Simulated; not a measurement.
# Tl2Na2Ti2Cl, PBE: a self-consistent calculation at fixed positions

Program: an electronic-structure code (development build), plane waves with its own PAW datasets. The cell is a known structure type with other elements put in, at an estimated volume. It was generated, and needn't be a real material.

## Input

Lengths are in Å, energies in eV and positions fractional. Keys for the starting density, mixing and convergence are left out.

```yaml
crystal:
  lattice:
    - [0.0, 4.34014016, 0.0]
    - [4.34014016, 0.0, 0.0]
    - [2.17007058, 2.17007058, -8.65285907]
  atoms:
    - { symbol: Tl, position: [0.12149, 0.12149, 0.75702] }
    - { symbol: Tl, position: [0.87851, 0.87851, 0.24298] }
    - { symbol: Na, position: [0.3188, 0.3188, 0.3624] }
    - { symbol: Na, position: [0.6812, 0.6812, 0.6376] }
    - { symbol: Ti, position: [0.5, 0.0, 0.0] }
    - { symbol: Ti, position: [0.0, 0.5, 0.0] }
    - { symbol: Cl, position: [0.5, 0.5, 0.0] }
kpoints:
  mp_grid: { grid: [4, 4, 2], shift: [0.0, 0.0, 0.5] }
magnetization:
  spin_polarized: false
scf:
  occupations: { method: fermi_dirac, width: 0.0589 }
  lower_state_search: "off"
hamiltonian:
  pseudopotentials: { kind: paw }
  xc: pbe
basis:
  ecutwfc: 420
```

## Result

- Free energy: -31940.4257 eV per cell, -4562.9180 eV per atom (its zero depends on the PAW datasets)
- Energy extrapolated to zero smearing: -31940.4039 eV per cell
- Valence electrons: 75
- k-points at the start of the run: 10
- Spin: not polarised

Electrons near each atom are the smooth valence density's integral over a sphere (radii in Å: Tl 1.40, Na 1.40, Ti 1.40, Cl 1.28). The spheres may overlap, only waves up to 11 Å⁻¹ are summed, and the values aren't ionic charges.

| Atom | Electrons |
|---|---|
| Tl 1 | 11.37 |
| Tl 2 | 11.37 |
| Na 3 | 8.25 |
| Na 4 | 8.25 |
| Ti 5 | 11.27 |
| Ti 6 | 11.27 |
| Cl 7 | 6.82 |

Long-wave Fourier components of the smooth valence density, as its integral over the cell times exp(-iG·r), in electrons:

| h k l | d, Å | Re | Im |
|---|---|---|---|
| 0 0 1 | 8.653 | 18.7 | 0.00 |
| 0 0 2 | 4.326 | 2.16 | 0.00 |
| 0 1 0 | 4.210 | 2.32 | 0.00 |
| 0 1 1 | 4.210 | 2.32 | 0.00 |
| 1 0 0 | 4.210 | 2.32 | 0.00 |
| 1 0 1 | 4.210 | 2.32 | 0.00 |
| 0 1 2 | 3.468 | -1.08 | 0.00 |
| 0 1 -1 | 3.468 | -1.08 | 0.00 |
| 1 0 2 | 3.468 | -1.08 | 0.00 |
| 1 0 -1 | 3.468 | -1.08 | 0.00 |
| 1 -1 0 | 3.069 | 16.2 | 0.00 |
| 1 1 1 | 3.069 | 16.2 | 0.00 |
| 1 1 2 | 2.892 | -18.8 | 0.00 |
| 1 -1 1 | 2.892 | -18.8 | 0.00 |

This state isn't known to be the ground state.
